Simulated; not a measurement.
# Cr16Sb16Al, a composed functional: a self-consistent calculation at fixed positions

Program: an electronic-structure code (development build), plane waves with its own PAW datasets. The cell is a crystal's, with a point defect. It was generated, and needn't be a real material.

## Input

Lengths are in Å, energies in eV and positions fractional. Keys for the starting density, mixing and convergence are left out.

```yaml
crystal:
  lattice:
    - [6.415985, 0.061272, 0.118539]
    - [0.113071, 12.062519, -0.012962]
    - [0.132828, -0.00787, 7.289965]
  atoms:
    - { symbol: Cr, position: [0.188624, 0.018805, 0.131261] }
    - { symbol: Cr, position: [0.178271, 0.010847, 0.615377] }
    - { symbol: Cr, position: [0.164016, 0.494323, 0.130843] }
    - { symbol: Cr, position: [0.195136, 0.482514, 0.616142] }
    - { symbol: Cr, position: [0.814243, 0.488191, 0.380005] }
    - { symbol: Cr, position: [0.80571, 0.492122, 0.900074] }
    - { symbol: Cr, position: [0.808392, 0.005018, 0.337932] }
    - { symbol: Cr, position: [0.811263, 0.978229, 0.871834] }
    - { symbol: Cr, position: [0.705929, 0.258457, 0.380987] }
    - { symbol: Cr, position: [0.670206, 0.249282, 0.86871] }
    - { symbol: Cr, position: [0.694258, 0.753752, 0.37749] }
    - { symbol: Cr, position: [0.711756, 0.746091, 0.862667] }
    - { symbol: Cr, position: [0.316854, 0.256154, 0.148521] }
    - { symbol: Cr, position: [0.301649, 0.257074, 0.631947] }
    - { symbol: Cr, position: [0.299498, 0.765745, 0.126441] }
    - { symbol: Cr, position: [0.308868, 0.74873, 0.628787] }
    - { symbol: Sb, position: [0.593858, 0.08428, 0.126984] }
    - { symbol: Sb, position: [0.597857, 0.114115, 0.626052] }
    - { symbol: Sb, position: [0.603484, 0.594663, 0.121676] }
    - { symbol: Sb, position: [0.575842, 0.611606, 0.609385] }
    - { symbol: Sb, position: [0.412384, 0.387735, 0.349763] }
    - { symbol: Sb, position: [0.423558, 0.413306, 0.849423] }
    - { symbol: Sb, position: [0.397245, 0.898116, 0.386494] }
    - { symbol: Sb, position: [0.411256, 0.905801, 0.874242] }
    - { symbol: Sb, position: [0.079933, 0.139901, 0.377377] }
    - { symbol: Sb, position: [0.095697, 0.155808, 0.882731] }
    - { symbol: Sb, position: [0.099014, 0.643808, 0.385233] }
    - { symbol: Sb, position: [0.084252, 0.647438, 0.886476] }
    - { symbol: Sb, position: [0.941973, 0.339681, 0.087993] }
    - { symbol: Sb, position: [0.885387, 0.343918, 0.628188] }
    - { symbol: Sb, position: [0.933514, 0.844754, 0.108721] }
    - { symbol: Sb, position: [0.918752, 0.851942, 0.619077] }
    - { symbol: Al, position: [0.397731, 0.608575, 0.38666] }
kpoints:
  mp_grid: { grid: [3, 2, 3], shift: [0.5, 0.5, 0.5] }
magnetization:
  spin_polarized: false
scf:
  occupations: { method: fermi_dirac }
  lower_state_search: "off"
hamiltonian:
  pseudopotentials: { kind: paw }
  xc: { exchange: r2scan, correlation: pbesol }
basis:
  ecutwfc: 500
```

## Result

- Free energy: -158829.6688 eV per cell, -4813.0203 eV per atom (its zero depends on the PAW datasets)
- Energy extrapolated to zero smearing: -158828.9821 eV per cell
- Valence electrons: 467
- k-points at the start of the run: 9
- Spin: not polarised

Electrons near each atom are the smooth valence density's integral over a sphere (radii in Å: Cr 1.40, Sb 1.40, Al 1.40). The spheres may overlap, only waves up to 11 Å⁻¹ are summed, and the values aren't ionic charges.

| Atom | Electrons |
|---|---|
| Cr 1 | 13.67 |
| Cr 2 | 13.62 |
| Cr 3 | 13.66 |
| Cr 4 | 13.66 |
| Cr 5 | 13.46 |
| Cr 6 | 13.71 |
| Cr 7 | 13.70 |
| Cr 8 | 13.58 |
| Cr 9 | 13.66 |
| Cr 10 | 13.65 |
| Cr 11 | 13.60 |
| Cr 12 | 13.53 |
| Cr 13 | 13.68 |
| Cr 14 | 13.55 |
| Cr 15 | 13.59 |
| Cr 16 | 13.80 |
| Sb 17 | 13.47 |
| Sb 18 | 13.40 |
| Sb 19 | 13.58 |
| Sb 20 | 13.83 |
| Sb 21 | 13.67 |
| Sb 22 | 13.47 |
| Sb 23 | 13.43 |
| Sb 24 | 13.36 |
| Sb 25 | 13.60 |
| Sb 26 | 13.41 |
| Sb 27 | 13.81 |
| Sb 28 | 13.40 |
| Sb 29 | 13.54 |
| Sb 30 | 13.53 |
| Sb 31 | 13.50 |
| Sb 32 | 13.46 |
| Al 33 | 4.29 |

Long-wave Fourier components of the smooth valence density, as its integral over the cell times exp(-iG·r), in electrons:

| h k l | d, Å | Re | Im |
|---|---|---|---|
| 0 1 0 | 12.061 | -1.57 | -3.52 |
| 0 0 1 | 7.286 | -1.17 | -2.60 |
| 1 0 0 | 6.412 | 5.13 | -1.89 |
| 0 1 -1 | 6.244 | 2.21 | 2.56 |
| 0 1 1 | 6.229 | 1.26 | -1.53 |
| 0 2 0 | 6.030 | -1.84 | 6.42 |
| 1 1 0 | 5.707 | 2.71 | -0.59 |
| 1 -1 0 | 5.617 | 3.48 | -1.32 |
| 1 0 1 | 4.904 | 2.87 | 0.76 |
| 1 0 -1 | 4.728 | 11.6 | 7.79 |
| 0 2 -1 | 4.652 | 10.8 | 12.2 |
| 0 2 1 | 4.640 | 1.71 | -4.65 |
| 1 1 1 | 4.563 | -11.1 | 3.12 |
| 1 -1 1 | 4.522 | 0.66 | -3.38 |

This state isn't known to be the ground state.
